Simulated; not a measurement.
# O3PbTi, LDA with spin-orbit coupling: a self-consistent calculation at fixed positions

Program: an electronic-structure code (development build), plane waves with its own PAW datasets. The cell is strained, with displaced atoms. It was generated, and needn't be a real material.

## Input

Lengths are in Å, energies in eV and positions fractional. Keys for the starting density, mixing and convergence are left out.

```yaml
crystal:
  lattice:
    - [3.79791151, 0.02218774, -0.01662521]
    - [0.02218774, 3.87782251, 0.04658314]
    - [-0.01760852, 0.04933835, 4.11692693]
  atoms:
    - { symbol: O, position: [0.47578875, 0.98824245, 0.59429927] }
    - { symbol: O, position: [0.01766438, 0.48661931, 0.61290096] }
    - { symbol: O, position: [0.50246298, 0.50393705, 0.15509226] }
    - { symbol: Pb, position: [0.00411959, 0.01709883, 0.98917187] }
    - { symbol: Ti, position: [0.50786997, 0.5008602, 0.53003154] }
kpoints:
  mp_grid: { grid: [5, 5, 5], shift: [0.0, 0.0, 0.5] }
magnetization:
  noncollinear: true
  spin_orbit: true
scf:
  occupations: { method: fermi_dirac }
hamiltonian:
  pseudopotentials: { kind: paw_fr }
  xc: lda
basis:
  ecutwfc: 420
```

## Result

- Free energy: -15758.4936 eV per cell, -3151.6987 eV per atom (its zero depends on the PAW datasets)
- Energy extrapolated to zero smearing: -15758.4936 eV per cell
- Valence electrons: 44
- k-points at the start of the run: 63
- Spin: spinor wavefunctions, with every site's spin moment under 0.01 μB

Electrons near each atom are the smooth valence density's integral over a sphere (radii in Å: O 0.95, Pb 1.40, Ti 1.40). The spheres may overlap, only waves up to 11 Å⁻¹ are summed, and the values aren't ionic charges.

| Atom | Electrons |
|---|---|
| O 1 | 5.70 |
| O 2 | 5.73 |
| O 3 | 5.90 |
| Pb 4 | 11.91 |
| Ti 5 | 13.25 |

Long-wave Fourier components of the smooth valence density, as the integral over the cell of the density times exp(-iG·r), in electrons:

| h k l | d, Å | Re | Im |
|---|---|---|---|
| 0 0 1 | 4.116 | -4.45 | 4.26 |
| 0 1 0 | 3.877 | -4.39 | -0.85 |
| 1 0 0 | 3.798 | -4.31 | -1.07 |
| 0 1 1 | 2.857 | 11.3 | 1.63 |
| 1 0 -1 | 2.804 | 10.9 | -2.68 |
| 0 1 -1 | 2.789 | 10.7 | -2.98 |
| 1 0 1 | 2.779 | 12.1 | 3.53 |
| 1 1 0 | 2.729 | 9.24 | -2.24 |
| 1 -1 0 | 2.697 | 9.16 | 0.78 |
| 1 1 1 | 2.286 | 7.69 | -5.74 |
| 1 -1 -1 | 2.280 | 7.59 | 6.25 |
| 1 1 -1 | 2.263 | 6.83 | 5.93 |
| 1 -1 1 | 2.232 | 6.84 | -5.33 |
| 0 0 2 | 2.058 | 9.49 | -10.2 |

This state isn't known to be the ground state.
